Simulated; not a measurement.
# Mg2Nd2, PBE +U: a self-consistent calculation at fixed positions

Program: an electronic-structure code (development build), plane waves with its own PAW datasets. The cell matches entry 1523334 of the Crystallography Open Database, at 1.036 times its volume per atom.

## Input

Lengths are in Å, energies in eV and positions fractional. Keys for the starting density, mixing and convergence are left out.

```yaml
crystal:
  lattice:
    - [3.90621402, 3.90621402, 0.0]
    - [3.90621402, -3.90621402, 0.0]
    - [0.0, 0.0, 3.90621402]
  atoms:
    - { symbol: Mg, position: [0.0, 0.0, 0.0] }
    - { symbol: Mg, position: [0.5, 0.5, 0.0] }
    - { symbol: Nd, position: [0.0, 0.5, 0.5], spin: 3.0 }
    - { symbol: Nd, position: [0.5, 0.0, 0.5], spin: 3.0 }
kpoints:
  mp_grid: { grid: [3, 3, 5], shift: [0.5, 0.5, 0.5] }
magnetization:
  spin_polarized: true
scf:
  occupations: { method: fermi_dirac }
hamiltonian:
  pseudopotentials: { kind: paw }
  xc: pbe
  hubbard:
    projectors: all-electron-ortho-atomic
    sites: [{ species: Nd, l: f, u_eff: 2.61 }]
basis:
  ecutwfc: 420
```

## Result

- Free energy: -18509.0664 eV per cell, -4627.2666 eV per atom (its zero depends on the PAW datasets)
- Energy extrapolated to zero smearing: -18508.9709 eV per cell
- Valence electrons: 48
- k-points at the start of the run: 23 (the crystal's symmetry wasn't imposed)
- Spin: collinear
- Total spin moment of the cell: about 7.7 μB

Electrons near each atom are the smooth valence density's integral over a sphere (radii in Å: Mg 1.40, Nd 1.40). The spheres may overlap, only waves up to 11 Å⁻¹ are summed, and the values aren't ionic charges. The spin moments are the program's own, from other spheres that don't overlap.

| Atom | Electrons | Spin moment, μB |
|---|---|---|
| Mg 1 | 8.94 | 0.05 |
| Mg 2 | 8.94 | 0.05 |
| Nd 3 | 11.51 | 3.47 |
| Nd 4 | 11.51 | 3.47 |

Long-wave Fourier components of the smooth valence density, as its integral over the cell times exp(-iG·r), in electrons:

| h k l | d, Å | Re | Im |
|---|---|---|---|
| 1 1 0 | 3.906 | -1.32 | 0.00 |
| 0 0 1 | 3.906 | -1.30 | 0.00 |
| 1 -1 0 | 3.906 | -1.32 | 0.00 |
| 0 2 0 | 2.762 | 25.3 | 0.00 |
| 1 1 1 | 2.762 | 25.3 | 0.00 |
| 1 1 -1 | 2.762 | 25.3 | 0.00 |
| 1 -1 1 | 2.762 | 25.3 | 0.00 |
| 1 -1 -1 | 2.762 | 25.3 | 0.00 |
| 2 0 0 | 2.762 | 25.3 | 0.00 |
| 0 2 1 | 2.255 | 3.69 | 0.00 |
| 0 2 -1 | 2.255 | 3.68 | 0.00 |
| 2 0 1 | 2.255 | 3.69 | 0.00 |
| 2 0 -1 | 2.255 | 3.69 | 0.00 |
| 2 2 0 | 1.953 | 17.5 | 0.00 |

A later search on this cell and these settings reached a lower state, so the state above isn't the ground state. An open f shell has many self-consistent states, and a run often ends in a higher one.
